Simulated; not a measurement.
# Ni2Se2, r2SCAN: a self-consistent calculation at fixed positions

Program: an electronic-structure code (development build), plane waves with its own PAW datasets. The cell is a known structure type with other elements put in, at an estimated volume. It was generated, and needn't be a real material.

## Input

Lengths are in Å, energies in eV and positions fractional. Keys for the starting density, mixing and convergence are left out.

```yaml
crystal:
  lattice:
    - [5.21076037, 2.60538018, 2.60538018]
    - [2.60538018, 5.21076037, 2.60538018]
    - [2.60538018, 2.60538018, 5.21076037]
  atoms:
    - { symbol: Ni, position: [0.0, 0.0, 0.0], spin: 2.0 }
    - { symbol: Ni, position: [0.5, 0.5, 0.5], spin: -2.0 }
    - { symbol: Se, position: [0.25, 0.25, 0.25] }
    - { symbol: Se, position: [0.75, 0.75, 0.75] }
kpoints:
  mp_grid: { grid: [6, 6, 6], shift: [0.0, 0.0, 0.0] }
magnetization:
  spin_polarized: true
scf:
  occupations: { method: gaussian, width: 0.0131 }
hamiltonian:
  pseudopotentials: { kind: paw }
  xc: r2scan
basis:
  ecutwfc: 500
```

## Result

- Free energy: -22647.8695 eV per cell, -5661.9674 eV per atom (its zero depends on the PAW datasets)
- Energy extrapolated to zero smearing: -22647.8695 eV per cell
- Valence electrons: 68
- k-points at the start of the run: 32
- Spin: collinear
- Total spin moment of the cell: about 0.0 μB

Electrons near each atom are the smooth valence density's integral over a sphere (radii in Å: Ni 1.38, Se 1.40). The spheres may overlap, only waves up to 11 Å⁻¹ are summed, and the values aren't ionic charges. The spin moments are the program's own, from other spheres that don't overlap.

| Atom | Electrons | Spin moment, μB |
|---|---|---|
| Ni 1 | 17.21 | 1.27 |
| Ni 2 | 17.21 | -1.27 |
| Se 3 | 15.08 | 0.00 |
| Se 4 | 15.08 | 0.00 |

Long-wave Fourier components of the smooth valence density, as the integral over the cell of the density times exp(-iG·r), in electrons:

| h k l | d, Å | Re | Im |
|---|---|---|---|
| 1 0 1 | 3.008 | 5.24 | 0.00 |
| 1 1 0 | 3.008 | 5.24 | 0.00 |
| 0 1 1 | 3.008 | 5.24 | 0.00 |
| 2 2 2 | 3.008 | 5.24 | 0.00 |
| 1 1 2 | 2.605 | 44.8 | 0.00 |
| 1 2 1 | 2.605 | 44.8 | 0.00 |
| 2 1 1 | 2.605 | 44.8 | 0.00 |
| 0 1 -1 | 1.842 | 33.8 | 0.00 |
| 1 0 -1 | 1.842 | 33.8 | 0.00 |
| 1 -1 0 | 1.842 | 33.8 | 0.00 |
| 2 3 3 | 1.842 | 33.8 | 0.00 |
| 3 2 3 | 1.842 | 33.8 | 0.00 |
| 3 3 2 | 1.842 | 33.8 | 0.00 |
| 0 0 2 | 1.571 | 4.82 | 0.00 |

This state isn't known to be the ground state.
